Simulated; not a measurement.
# Cs2U2Cu2Se6, PBE: a self-consistent calculation at fixed positions

Program: an electronic-structure code (development build), plane waves with its own PAW datasets. The cell matches entry 4320318 of the Crystallography Open Database, at 1.011 times its volume per atom.

## Input

Lengths are in Å, energies in eV and positions fractional. Keys for the starting density, mixing and convergence are left out.

```yaml
crystal:
  lattice:
    - [4.158948, 0.0, 0.0]
    - [2.079474, -7.920899, 0.0]
    - [0.0, 0.0, -10.756687]
  atoms:
    - { symbol: Cs, position: [0.74208, 0.51584, 0.75] }
    - { symbol: Cs, position: [0.25792, 0.48416, 0.25] }
    - { symbol: U, position: [0.0, 0.0, 0.0] }
    - { symbol: U, position: [0.0, 0.0, 0.5] }
    - { symbol: Cu, position: [0.46548, 0.06904, 0.75] }
    - { symbol: Cu, position: [0.53452, 0.93096, 0.25] }
    - { symbol: Se, position: [0.38121, 0.23758, 0.94283] }
    - { symbol: Se, position: [0.61879, 0.76242, 0.44283] }
    - { symbol: Se, position: [0.61879, 0.76242, 0.05717] }
    - { symbol: Se, position: [0.38121, 0.23758, 0.55717] }
    - { symbol: Se, position: [0.05695, 0.8861, 0.75] }
    - { symbol: Se, position: [0.94305, 0.1139, 0.25] }
kpoints:
  mp_grid: { grid: [5, 3, 2], shift: [0.5, 0.0, 0.0] }
magnetization:
  spin_polarized: false
scf:
  occupations: { method: fermi_dirac }
  lower_state_search: "off"
hamiltonian:
  pseudopotentials: { kind: paw }
  xc: pbe
basis:
  ecutwfc: 420
```

## Result

- Free energy: -85599.7537 eV per cell, -7133.3128 eV per atom (its zero depends on the PAW datasets)
- Energy extrapolated to zero smearing: -85599.3321 eV per cell
- Valence electrons: 180
- k-points at the start of the run: 16
- Spin: not polarised

Electrons near each atom are the smooth valence density's integral over a sphere (radii in Å: Cs 1.40, U 1.40, Cu 1.40, Se 1.40). The spheres may overlap, only waves up to 11 Å⁻¹ are summed, and the values aren't ionic charges.

| Atom | Electrons |
|---|---|
| Cs 1 | 6.67 |
| Cs 2 | 6.67 |
| U 3 | 10.83 |
| U 4 | 10.83 |
| Cu 5 | 18.53 |
| Cu 6 | 18.53 |
| Se 7 | 15.10 |
| Se 8 | 15.10 |
| Se 9 | 15.10 |
| Se 10 | 15.10 |
| Se 11 | 15.16 |
| Se 12 | 15.16 |

Long-wave Fourier components of the smooth valence density, as the integral over the cell of the density times exp(-iG·r), in electrons:

| h k l | d, Å | Re | Im |
|---|---|---|---|
| 0 1 0 | 7.921 | 69.5 | 0.00 |
| 0 1 1 | 6.378 | 14.9 | 0.00 |
| 0 1 -1 | 6.378 | -14.9 | 0.00 |
| 0 0 2 | 5.378 | -12.4 | 0.00 |
| 0 1 2 | 4.449 | -19.1 | 0.00 |
| 0 1 -2 | 4.449 | -19.1 | 0.00 |
| 1 0 0 | 4.023 | -29.8 | 0.00 |
| 1 1 0 | 4.023 | -29.8 | 0.00 |
| 0 2 0 | 3.960 | -1.09 | 0.00 |
| 1 0 1 | 3.768 | 18.7 | 0.00 |
| 1 0 -1 | 3.768 | -18.7 | 0.00 |
| 1 1 1 | 3.768 | -18.7 | 0.00 |
| 1 1 -1 | 3.768 | 18.7 | 0.00 |
| 0 2 1 | 3.716 | 4.03 | 0.00 |

This state isn't known to be the ground state.
